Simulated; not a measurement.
# Rh6Pa2, a composed functional +U: a self-consistent calculation at fixed positions

Program: an electronic-structure code (development build), plane waves with its own PAW datasets. The cell is strained, with displaced atoms. It was generated, and needn't be a real material.

## Input

Lengths are in Å, energies in eV and positions fractional. Keys for the starting density, mixing and convergence are left out.

```yaml
crystal:
  lattice:
    - [3.986776, -0.045006, -4.025967]
    - [-0.020993, 4.118794, 0.024012]
    - [4.03319, 0.003019, 4.072382]
  atoms:
    - { symbol: Rh, position: [0.261566, 0.494249, 0.74969] }
    - { symbol: Rh, position: [0.764098, 0.484934, 0.264975] }
    - { symbol: Rh, position: [0.018505, 0.988223, 0.499521] }
    - { symbol: Rh, position: [0.491787, 0.970256, 0.011304] }
    - { symbol: Rh, position: [0.224566, 0.461987, 0.26194] }
    - { symbol: Rh, position: [0.739776, 0.499599, 0.765777] }
    - { symbol: Pa, position: [0.996004, 0.969572, 0.014697] }
    - { symbol: Pa, position: [0.491013, 0.016175, 0.489943] }
kpoints:
  mp_grid: { grid: [3, 5, 3], shift: [0.5, 0.0, 0.5] }
magnetization:
  spin_polarized: false
scf:
  occupations: { method: fermi_dirac, width: 0.0346 }
  lower_state_search: "off"
hamiltonian:
  pseudopotentials: { kind: paw }
  xc: { exchange: b88, correlation: lda }
  hubbard:
    projectors: all-electron-ortho-atomic
    sites: [{ species: Rh, l: d, u_eff: 1.84 }]
basis:
  ecutwfc: 420
```

## Result

- Free energy: -66433.2531 eV per cell, -8304.1566 eV per atom (its zero depends on the PAW datasets)
- Energy extrapolated to zero smearing: -66433.2285 eV per cell
- Valence electrons: 128
- k-points at the start of the run: 23
- Spin: not polarised

Electrons near each atom are the smooth valence density's integral over a sphere (radii in Å: Rh 1.40, Pa 1.40). The spheres may overlap, only waves up to 11 Å⁻¹ are summed, and the values aren't ionic charges.

| Atom | Electrons |
|---|---|
| Rh 1 | 16.45 |
| Rh 2 | 16.52 |
| Rh 3 | 16.56 |
| Rh 4 | 16.48 |
| Rh 5 | 16.59 |
| Rh 6 | 16.42 |
| Pa 7 | 9.95 |
| Pa 8 | 9.96 |

Eigenvalues of the Hubbard occupation matrices (for one spin):

- Rh 1 4d: 0.78 0.79 0.84 0.86 0.89
- Rh 2 4d: 0.79 0.81 0.83 0.85 0.89
- Rh 3 4d: 0.80 0.80 0.83 0.85 0.88
- Rh 4 4d: 0.80 0.81 0.83 0.85 0.88
- Rh 5 4d: 0.79 0.81 0.83 0.85 0.88
- Rh 6 4d: 0.78 0.81 0.84 0.85 0.89

Long-wave Fourier components of the smooth valence density, as its integral over the cell times exp(-iG·r), in electrons:

| h k l | d, Å | Re | Im |
|---|---|---|---|
| 0 0 1 | 5.731 | -1.12 | -2.56 |
| 1 0 0 | 5.665 | 1.57 | -2.65 |
| 0 1 0 | 4.118 | -11.8 | -0.82 |
| 1 0 -1 | 4.049 | -12.2 | 6.86 |
| 1 0 1 | 4.010 | -12.1 | -1.82 |
| 1 -1 0 | 3.356 | 0.70 | -2.41 |
| 0 1 1 | 3.346 | -2.70 | 1.11 |
| 0 1 -1 | 3.343 | 3.74 | 5.42 |
| 1 1 0 | 3.307 | -3.06 | -2.71 |
| 1 -1 -1 | 2.905 | -11.9 | -0.91 |
| 1 -1 1 | 2.888 | -11.7 | 5.92 |
| 1 1 -1 | 2.870 | -10.6 | -7.64 |
| 0 0 2 | 2.866 | -11.9 | 3.80 |
| 1 1 1 | 2.858 | -12.5 | 3.53 |

This state isn't known to be the ground state.
